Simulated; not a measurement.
# O8Ba2YCu4, a composed functional: a self-consistent calculation at fixed positions

Program: an electronic-structure code (development build), plane waves with its own PAW datasets. The cell matches entry 1540335 of the Crystallography Open Database, at 1.032 times its volume per atom.

## Input

Lengths are in Å, energies in eV and positions fractional. Keys for the starting density, mixing and convergence are left out.

```yaml
crystal:
  lattice:
    - [-3.76160512, 0.0, 0.0]
    - [0.0, -1.92479218, 13.12322481]
    - [0.0, 1.92479218, 13.12322481]
  atoms:
    - { symbol: O, position: [0.5, 0.05434, 0.05434] }
    - { symbol: O, position: [0.5, 0.94566, 0.94566] }
    - { symbol: Ba, position: [0.5, 0.63261, 0.63261] }
    - { symbol: Ba, position: [0.5, 0.36739, 0.36739] }
    - { symbol: O, position: [0.0, 0.55478, 0.55478] }
    - { symbol: O, position: [0.0, 0.44522, 0.44522] }
    - { symbol: O, position: [0.0, 0.7156, 0.7156] }
    - { symbol: O, position: [0.0, 0.2844, 0.2844] }
    - { symbol: "Y", position: [0.5, 0.0, 0.0] }
    - { symbol: O, position: [0.0, 0.14355, 0.14355] }
    - { symbol: O, position: [0.0, 0.85645, 0.85645] }
    - { symbol: Cu, position: [0.0, 0.21284, 0.21284] }
    - { symbol: Cu, position: [0.0, 0.78716, 0.78716] }
    - { symbol: Cu, position: [0.0, 0.06764, 0.06764] }
    - { symbol: Cu, position: [0.0, 0.93236, 0.93236] }
kpoints:
  mp_grid: { grid: [5, 5, 5], shift: [0.0, 0.5, 0.5] }
magnetization:
  spin_polarized: false
scf:
  occupations: { method: fermi_dirac }
  lower_state_search: "off"
hamiltonian:
  pseudopotentials: { kind: paw }
  xc: { exchange: r2scan, correlation: pbe }
basis:
  ecutwfc: 500
```

## Result

- Free energy: -46844.3934 eV per cell, -3122.9596 eV per atom (its zero depends on the PAW datasets)
- Energy extrapolated to zero smearing: -46844.3307 eV per cell
- Valence electrons: 155
- k-points at the start of the run: 27
- Spin: not polarised

Electrons near each atom are the smooth valence density's integral over a sphere (radii in Å: O 0.95, Ba 1.40, Y 1.40, Cu 1.40). The spheres may overlap, only waves up to 11 Å⁻¹ are summed, and the values aren't ionic charges.

| Atom | Electrons |
|---|---|
| O 1 | 6.43 |
| O 2 | 6.43 |
| Ba 3 | 7.46 |
| Ba 4 | 7.46 |
| O 5 | 5.69 |
| O 6 | 5.69 |
| O 7 | 5.71 |
| O 8 | 5.71 |
| Y 9 | 13.41 |
| O 10 | 5.77 |
| O 11 | 5.77 |
| Cu 12 | 19.51 |
| Cu 13 | 19.51 |
| Cu 14 | 19.71 |
| Cu 15 | 19.71 |

Long-wave Fourier components of the smooth valence density, as its integral over the cell times exp(-iG·r), in electrons:

| h k l | d, Å | Re | Im |
|---|---|---|---|
| 0 1 1 | 13.123 | 4.77 | 0.00 |
| 0 2 2 | 6.562 | 12.1 | 0.00 |
| 0 3 3 | 4.374 | -28.1 | 0.00 |
| 0 0 1 | 3.809 | 40.0 | 0.00 |
| 0 1 0 | 3.809 | 40.0 | 0.00 |
| 1 0 0 | 3.762 | 67.8 | 0.00 |
| 1 1 1 | 3.616 | -23.5 | 0.00 |
| 1 -1 -1 | 3.616 | -23.5 | 0.00 |
| 0 1 2 | 3.524 | -0.45 | 0.00 |
| 0 2 1 | 3.524 | -0.45 | 0.00 |
| 0 4 4 | 3.281 | -37.8 | 0.00 |
| 1 2 2 | 3.263 | 13.5 | 0.00 |
| 1 -2 -2 | 3.263 | 13.5 | 0.00 |
| 0 2 3 | 3.104 | 11.0 | 0.00 |

This state isn't known to be the ground state.
